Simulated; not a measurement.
# Ba4N4Se2, a composed functional: a self-consistent calculation at fixed positions

Program: an electronic-structure code (development build), plane waves with its own PAW datasets. The cell is a known structure type with other elements put in, at an estimated volume. It was generated, and needn't be a real material.

## Input

Lengths are in Å, energies in eV and positions fractional. Keys for the starting density, mixing and convergence are left out.

```yaml
crystal:
  lattice:
    - [4.305351, 0.0, 0.0]
    - [-2.152675, 3.728546, 0.0]
    - [0.0, 0.0, 15.282744]
  atoms:
    - { symbol: Ba, position: [0.3333, 0.6667, 0.8975] }
    - { symbol: Ba, position: [0.6666, 0.3333, 0.3975] }
    - { symbol: Ba, position: [0.3333, 0.6667, 0.6025] }
    - { symbol: Ba, position: [0.6667, 0.3334, 0.1025] }
    - { symbol: "N", position: [0.3333, 0.6667, 0.0809] }
    - { symbol: "N", position: [0.6666, 0.3333, 0.5809] }
    - { symbol: "N", position: [0.3333, 0.6667, 0.4191] }
    - { symbol: "N", position: [0.6667, 0.3334, 0.9191] }
    - { symbol: Se, position: [0.0, 0.0, 0.25] }
    - { symbol: Se, position: [0.0, 0.0, 0.75] }
kpoints:
  mp_grid: { grid: [5, 5, 2], shift: [0.0, 0.0, 0.0] }
magnetization:
  spin_polarized: false
scf:
  occupations: { method: fermi_dirac }
  lower_state_search: "off"
hamiltonian:
  pseudopotentials: { kind: paw }
  xc: { exchange: { rpw86: 0.17, b88: 0.83 }, correlation: pbesol }
basis:
  ecutwfc: 420
```

## Result

- Free energy: -36482.8624 eV per cell, -3648.2862 eV per atom (its zero depends on the PAW datasets)
- Energy extrapolated to zero smearing: -36482.5576 eV per cell
- Valence electrons: 92
- k-points at the start of the run: 18
- Spin: not polarised

Electrons near each atom are the smooth valence density's integral over a sphere (radii in Å: Ba 1.40, N 1.02, Se 1.40). The spheres may overlap, only waves up to 11 Å⁻¹ are summed, and the values aren't ionic charges.

| Atom | Electrons |
|---|---|
| Ba 1 | 7.49 |
| Ba 2 | 7.49 |
| Ba 3 | 7.49 |
| Ba 4 | 7.49 |
| N 5 | 4.53 |
| N 6 | 4.53 |
| N 7 | 4.53 |
| N 8 | 4.53 |
| Se 9 | 14.80 |
| Se 10 | 14.80 |

Long-wave Fourier components of the smooth valence density, as its integral over the cell times exp(-iG·r), in electrons:

| h k l | d, Å | Re | Im |
|---|---|---|---|
| 0 0 2 | 7.641 | -10.8 | 0.00 |
| 0 0 4 | 3.821 | 0.73 | 0.00 |
| 0 1 0 | 3.728 | 6.81 | 0.00 |
| 1 0 0 | 3.728 | 6.81 | 0.00 |
| 1 -1 0 | 3.728 | 6.81 | -0.01 |
| 0 1 1 | 3.622 | -3.01 | 0.00 |
| 0 1 -1 | 3.622 | 3.00 | 0.00 |
| 1 0 1 | 3.622 | 3.01 | 0.00 |
| 1 0 -1 | 3.622 | -3.00 | 0.00 |
| 1 -1 1 | 3.622 | -3.01 | 0.00 |
| 1 -1 -1 | 3.622 | 3.01 | 0.00 |
| 0 1 2 | 3.351 | -29.6 | 0.00 |
| 0 1 -2 | 3.351 | -29.6 | 0.00 |
| 1 0 2 | 3.351 | -29.6 | 0.00 |

This state isn't known to be the ground state.
